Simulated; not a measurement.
# TiSi2, LDA: a self-consistent calculation at fixed positions

Program: an electronic-structure code (development build), plane waves with its own PAW datasets. The cell is a known structure type with other elements put in, at an estimated volume. It was generated, and needn't be a real material.

## Input

Lengths are in Å, energies in eV and positions fractional. Keys for the starting density, mixing and convergence are left out.

```yaml
crystal:
  lattice:
    - [1.78865736, 3.09804015, 0.0]
    - [-1.78865736, 3.09804015, 0.0]
    - [0.0, 0.0, 3.64688662]
  atoms:
    - { symbol: Ti, position: [0.0, 0.0, 0.0] }
    - { symbol: Si, position: [0.33333, 0.33333, 0.5] }
    - { symbol: Si, position: [0.66667, 0.66666, 0.5] }
kpoints:
  mp_grid: { grid: [6, 6, 5], shift: [0.0, 0.0, 0.5] }
magnetization:
  spin_polarized: false
scf:
  occupations: { method: gaussian, width: 0.0253 }
  lower_state_search: "off"
hamiltonian:
  pseudopotentials: { kind: paw }
  xc: lda
basis:
  ecutwfc: 420
```

## Result

- Free energy: -3666.9334 eV per cell, -1222.3111 eV per atom (its zero depends on the PAW datasets)
- Energy extrapolated to zero smearing: -3666.9331 eV per cell
- Valence electrons: 20
- k-points at the start of the run: 21
- Spin: not polarised

Electrons near each atom are the smooth valence density's integral over a sphere (radii in Å: Ti 1.40, Si 1.40). The spheres may overlap, only waves up to 11 Å⁻¹ are summed, and the values aren't ionic charges.

| Atom | Electrons |
|---|---|
| Ti 1 | 11.07 |
| Si 2 | 4.46 |
| Si 3 | 4.46 |

Long-wave Fourier components of the smooth valence density, as its integral over the cell times exp(-iG·r), in electrons:

| h k l | d, Å | Re | Im |
|---|---|---|---|
| 0 0 1 | 3.647 | 4.88 | 0.00 |
| 1 1 0 | 3.098 | 6.28 | 0.00 |
| 0 1 0 | 3.098 | 6.28 | 0.00 |
| 1 0 0 | 3.098 | 6.28 | 0.00 |
| 0 1 1 | 2.361 | 6.30 | 0.00 |
| 0 1 -1 | 2.361 | 6.30 | 0.00 |
| 1 0 1 | 2.361 | 6.30 | 0.00 |
| 1 0 -1 | 2.361 | 6.30 | 0.00 |
| 1 1 1 | 2.361 | 6.30 | 0.00 |
| 1 1 -1 | 2.361 | 6.30 | 0.00 |
| 0 0 2 | 1.823 | 4.14 | 0.00 |
| 1 2 0 | 1.789 | 3.83 | 0.00 |
| 2 1 0 | 1.789 | 3.83 | 0.00 |
| 1 -1 0 | 1.789 | 3.83 | 0.00 |

This state isn't known to be the ground state.
